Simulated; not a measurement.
# Li3GdAs2, a composed functional: a self-consistent calculation at fixed positions

Program: an electronic-structure code (development build), plane waves with its own PAW datasets. The cell is a known structure type with other elements put in, then strained and with its atoms displaced. It was generated, and needn't be a real material.

## Input

Lengths are in Å, energies in eV and positions fractional. Keys for the starting density, mixing and convergence are left out.

```yaml
crystal:
  lattice:
    - [4.576471, -0.154342, -0.020479]
    - [-2.421899, 3.789796, -0.065723]
    - [-0.032491, -0.139163, 7.203703]
  atoms:
    - { symbol: Li, position: [0.341476, 0.645516, 0.629958] }
    - { symbol: Li, position: [0.640346, 0.30045, 0.370517] }
    - { symbol: Li, position: [0.042088, 0.06119, 0.478196] }
    - { symbol: Gd, position: [0.986888, 0.967273, 0.003471] }
    - { symbol: As, position: [0.318652, 0.678219, 0.241889] }
    - { symbol: As, position: [0.680585, 0.345976, 0.768925] }
kpoints:
  mp_grid: { grid: [5, 5, 3], shift: [0.5, 0.5, 0.5] }
magnetization:
  spin_polarized: false
scf:
  occupations: { method: gaussian, width: 0.2125 }
  lower_state_search: standard
hamiltonian:
  pseudopotentials: { kind: paw }
  xc: { exchange: r2scan, correlation: pbe }
basis:
  ecutwfc: 500
```

## Result

- Free energy: -19686.7804 eV per cell, -3281.1301 eV per atom (its zero depends on the PAW datasets)
- Energy extrapolated to zero smearing: -19686.7335 eV per cell
- Valence electrons: 57
- k-points at the start of the run: 38
- Spin: not polarised

Electrons near each atom are the smooth valence density's integral over a sphere (radii in Å: Li 1.40, Gd 1.40, As 1.40). The spheres may overlap, only waves up to 11 Å⁻¹ are summed, and the values aren't ionic charges.

| Atom | Electrons |
|---|---|
| Li 1 | 2.67 |
| Li 2 | 2.75 |
| Li 3 | 2.49 |
| Gd 4 | 15.72 |
| As 5 | 14.11 |
| As 6 | 14.09 |

Long-wave Fourier components of the smooth valence density, as its integral over the cell times exp(-iG·r), in electrons:

| h k l | d, Å | Re | Im |
|---|---|---|---|
| 0 0 1 | 7.199 | 12.1 | -0.77 |
| 1 -1 0 | 4.016 | -0.72 | -2.19 |
| 1 0 0 | 3.772 | 2.08 | 0.31 |
| 0 1 0 | 3.704 | 0.40 | 2.31 |
| 0 0 2 | 3.599 | -8.64 | 1.56 |
| 1 -1 1 | 3.525 | 25.6 | -1.28 |
| 1 -1 -1 | 3.489 | -5.59 | -3.76 |
| 1 0 -1 | 3.383 | 28.0 | 2.62 |
| 0 1 -1 | 3.349 | -6.40 | 5.03 |
| 1 0 1 | 3.301 | -6.95 | 1.79 |
| 0 1 1 | 3.241 | 25.2 | 0.36 |
| 1 -1 2 | 2.696 | 27.3 | -1.16 |
| 1 -1 -2 | 2.664 | 15.8 | 0.44 |
| 1 0 -2 | 2.643 | 24.0 | 1.22 |

This state isn't known to be the ground state.
